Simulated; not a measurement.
# TiO2Au2, PBEsol: a self-consistent calculation at fixed positions

Program: an electronic-structure code (development build), plane waves with its own PAW datasets. The cell is a known structure type with other elements put in, at an estimated volume. It was generated, and needn't be a real material.

## Input

Lengths are in Å, energies in eV and positions fractional. Keys for the starting density, mixing and convergence are left out.

```yaml
crystal:
  lattice:
    - [0.0, 2.93408872, 0.0]
    - [4.44325246, 0.0, 0.0]
    - [2.22162574, 1.46704436, -4.8271857]
  atoms:
    - { symbol: Ti, position: [0.0, 0.0, 0.0] }
    - { symbol: O, position: [0.3627, 0.8627, 0.2746] }
    - { symbol: O, position: [0.6373, 0.1373, 0.7254] }
    - { symbol: Au, position: [0.35758, 0.35758, 0.28484] }
    - { symbol: Au, position: [0.64242, 0.64242, 0.71516] }
kpoints:
  mp_grid: { grid: [6, 5, 4], shift: [0.5, 0.5, 0.0] }
magnetization:
  spin_polarized: false
scf:
  occupations: { method: fermi_dirac }
  lower_state_search: "off"
hamiltonian:
  pseudopotentials: { kind: paw }
  xc: pbesol
basis:
  ecutwfc: 420
```

## Result

- Free energy: -29609.0966 eV per cell, -5921.8193 eV per atom (its zero depends on the PAW datasets)
- Energy extrapolated to zero smearing: -29609.0589 eV per cell
- Valence electrons: 62
- k-points at the start of the run: 60
- Spin: not polarised

Electrons near each atom are the smooth valence density's integral over a sphere (radii in Å: Ti 1.40, O 0.95, Au 1.40). The spheres may overlap, only waves up to 11 Å⁻¹ are summed, and the values aren't ionic charges.

| Atom | Electrons |
|---|---|
| Ti 1 | 11.58 |
| O 2 | 5.69 |
| O 3 | 5.69 |
| Au 4 | 17.90 |
| Au 5 | 17.90 |

Long-wave Fourier components of the smooth valence density, as its integral over the cell times exp(-iG·r), in electrons:

| h k l | d, Å | Re | Im |
|---|---|---|---|
| 0 0 1 | 4.827 | 1.22 | 0.00 |
| 0 1 0 | 4.036 | -2.71 | 0.00 |
| 0 1 1 | 4.036 | -2.71 | 0.00 |
| 1 0 0 | 2.807 | -12.4 | 0.00 |
| 1 0 1 | 2.807 | -12.4 | 0.00 |
| 0 1 2 | 2.606 | 17.9 | 0.00 |
| 0 1 -1 | 2.606 | 17.9 | 0.00 |
| 1 1 1 | 2.448 | 17.4 | 0.00 |
| 1 -1 0 | 2.448 | 17.4 | 0.00 |
| 0 0 2 | 2.414 | -18.0 | 0.00 |
| 0 2 1 | 2.222 | 29.2 | 0.00 |
| 1 1 0 | 2.184 | 2.83 | 0.00 |
| 1 1 2 | 2.184 | 2.83 | 0.00 |
| 1 -1 1 | 2.184 | 2.83 | 0.00 |

This state isn't known to be the ground state.
